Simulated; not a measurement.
# AuNaBa4O7, r2SCAN: a self-consistent calculation at fixed positions

Program: an electronic-structure code (development build), plane waves with its own PAW datasets. The cell is a crystal's, with a point defect. It was generated, and needn't be a real material.

## Input

Lengths are in Å, energies in eV and positions fractional. Keys for the starting density, mixing and convergence are left out.

```yaml
crystal:
  lattice:
    - [-0.161737, 5.848044, -0.159112]
    - [5.892953, -0.161737, -0.110307]
    - [3.008547, 3.049333, -8.089485]
  atoms:
    - { symbol: Au, position: [0.991687, 0.010288, 0.990003] }
    - { symbol: Na, position: [0.4603, 0.505599, 0.014246] }
    - { symbol: Ba, position: [0.613027, 0.118664, 0.768463] }
    - { symbol: Ba, position: [0.113314, 0.594481, 0.770509] }
    - { symbol: Ba, position: [0.362982, 0.914643, 0.242324] }
    - { symbol: Ba, position: [0.888363, 0.372171, 0.253988] }
    - { symbol: O, position: [0.393363, 0.353628, 0.284337] }
    - { symbol: O, position: [0.652667, 0.641593, 0.689226] }
    - { symbol: O, position: [0.267256, 0.245234, 0.493652] }
    - { symbol: O, position: [0.264402, 0.216977, 0.001406] }
    - { symbol: O, position: [0.217679, 0.768448, 0.998197] }
    - { symbol: O, position: [0.772303, 0.771688, 0.995973] }
    - { symbol: O, position: [0.769438, 0.249632, 0.996112] }
kpoints:
  mp_grid: { grid: [4, 4, 3], shift: [0.0, 0.0, 0.5] }
magnetization:
  spin_polarized: false
scf:
  occupations: { method: fermi_dirac }
  lower_state_search: "off"
hamiltonian:
  pseudopotentials: { kind: paw }
  xc: r2scan
basis:
  ecutwfc: 500
```

## Result

- Free energy: -42494.3995 eV per cell, -3268.8000 eV per atom (its zero depends on the PAW datasets)
- Energy extrapolated to zero smearing: -42494.3991 eV per cell
- Valence electrons: 110
- k-points at the start of the run: 26
- Spin: not polarised

Electrons near each atom are the smooth valence density's integral over a sphere (radii in Å: Au 1.40, Na 1.40, Ba 1.40, O 0.95). The spheres may overlap, only waves up to 11 Å⁻¹ are summed, and the values aren't ionic charges.

| Atom | Electrons |
|---|---|
| Au 1 | 18.65 |
| Na 2 | 8.75 |
| Ba 3 | 7.35 |
| Ba 4 | 7.36 |
| Ba 5 | 7.35 |
| Ba 6 | 7.31 |
| O 7 | 5.53 |
| O 8 | 5.46 |
| O 9 | 5.42 |
| O 10 | 5.71 |
| O 11 | 5.68 |
| O 12 | 5.76 |
| O 13 | 5.69 |

Long-wave Fourier components of the smooth valence density, as its integral over the cell times exp(-iG·r), in electrons:

| h k l | d, Å | Re | Im |
|---|---|---|---|
| 0 0 1 | 7.942 | 42.4 | 0.38 |
| 0 1 1 | 5.588 | 3.35 | 4.23 |
| 1 0 1 | 5.577 | 3.52 | 5.23 |
| 0 1 0 | 5.448 | 4.11 | -8.47 |
| 1 0 0 | 5.383 | 2.60 | -6.16 |
| 1 -1 0 | 4.265 | 15.9 | -1.96 |
| 1 0 2 | 4.032 | 17.3 | -1.71 |
| 1 1 1 | 4.030 | 16.4 | 2.12 |
| 0 1 2 | 4.014 | 19.8 | -0.03 |
| 0 0 2 | 3.971 | 18.6 | 1.78 |
| 0 1 -1 | 3.861 | 19.3 | 3.76 |
| 1 0 -1 | 3.818 | 19.3 | 0.57 |
| 1 -1 1 | 3.776 | 8.81 | 2.02 |
| 1 -1 -1 | 3.739 | 13.3 | 2.38 |

This state isn't known to be the ground state.
